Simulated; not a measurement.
# EuRb3Be2Cl8, RPBE: a self-consistent calculation at fixed positions

Program: an electronic-structure code (development build), plane waves with its own PAW datasets. The cell is a known structure type with other elements put in, then strained and with its atoms displaced. It was generated, and needn't be a real material.

## Input

Lengths are in Å, energies in eV and positions fractional. Keys for the starting density, mixing and convergence are left out.

```yaml
crystal:
  lattice:
    - [6.781724, 0.028852, -0.021654]
    - [-3.365875, 5.906464, 0.007646]
    - [-0.028186, -0.004782, 8.853821]
  atoms:
    - { symbol: Eu, position: [0.988855, 0.982385, 0.016486] }
    - { symbol: Rb, position: [0.0098, 0.997895, 0.503657] }
    - { symbol: Rb, position: [0.313719, 0.655928, 0.145872] }
    - { symbol: Rb, position: [0.66532, 0.355077, 0.860098] }
    - { symbol: Be, position: [0.354639, 0.669256, 0.723188] }
    - { symbol: Be, position: [0.665395, 0.324753, 0.265198] }
    - { symbol: Cl, position: [0.339206, 0.680195, 0.549835] }
    - { symbol: Cl, position: [0.664512, 0.331687, 0.445501] }
    - { symbol: Cl, position: [0.203043, 0.817567, 0.805371] }
    - { symbol: Cl, position: [0.193906, 0.384952, 0.826937] }
    - { symbol: Cl, position: [0.630865, 0.795676, 0.815536] }
    - { symbol: Cl, position: [0.799502, 0.19618, 0.167819] }
    - { symbol: Cl, position: [0.392661, 0.186646, 0.182226] }
    - { symbol: Cl, position: [0.793044, 0.610088, 0.17456] }
kpoints:
  mp_grid: { grid: [3, 3, 2], shift: [0.5, 0.5, 0.0] }
magnetization:
  spin_polarized: false
scf:
  occupations: { method: fermi_dirac }
  lower_state_search: "off"
hamiltonian:
  pseudopotentials: { kind: paw }
  xc: rpbe
basis:
  ecutwfc: 420
```

## Result

- Free energy: -27461.1305 eV per cell, -1961.5093 eV per atom (its zero depends on the PAW datasets)
- Energy extrapolated to zero smearing: -27460.6632 eV per cell
- Valence electrons: 104
- k-points at the start of the run: 10
- Spin: not polarised

Electrons near each atom are the smooth valence density's integral over a sphere (radii in Å: Eu 1.40, Rb 1.40, Be 1.31, Cl 1.28). The spheres may overlap, only waves up to 11 Å⁻¹ are summed, and the values aren't ionic charges.

| Atom | Electrons |
|---|---|
| Eu 1 | 15.00 |
| Rb 2 | 7.44 |
| Rb 3 | 7.48 |
| Rb 4 | 7.49 |
| Be 5 | 4.63 |
| Be 6 | 5.01 |
| Cl 7 | 6.55 |
| Cl 8 | 6.51 |
| Cl 9 | 6.40 |
| Cl 10 | 6.39 |
| Cl 11 | 6.44 |
| Cl 12 | 6.49 |
| Cl 13 | 6.48 |
| Cl 14 | 6.46 |

Long-wave Fourier components of the smooth valence density, as its integral over the cell times exp(-iG·r), in electrons:

| h k l | d, Å | Re | Im |
|---|---|---|---|
| 0 0 1 | 8.854 | 21.5 | -1.34 |
| 0 1 0 | 5.921 | 5.53 | 2.03 |
| 1 0 0 | 5.906 | 5.62 | 1.08 |
| 1 -1 0 | 5.863 | 7.29 | -2.65 |
| 1 0 -1 | 4.927 | 0.39 | 3.23 |
| 0 1 -1 | 4.924 | 15.7 | 1.33 |
| 0 1 1 | 4.919 | -2.97 | -0.95 |
| 1 -1 -1 | 4.900 | 17.1 | -1.16 |
| 1 0 1 | 4.900 | 16.7 | 1.35 |
| 1 -1 1 | 4.877 | 0.72 | 0.36 |
| 0 0 2 | 4.427 | 2.41 | -3.86 |
| 1 0 -2 | 3.553 | 20.1 | 4.07 |
| 0 1 -2 | 3.547 | 8.49 | 3.65 |
| 0 1 2 | 3.544 | 20.3 | -3.35 |

This state isn't known to be the ground state.
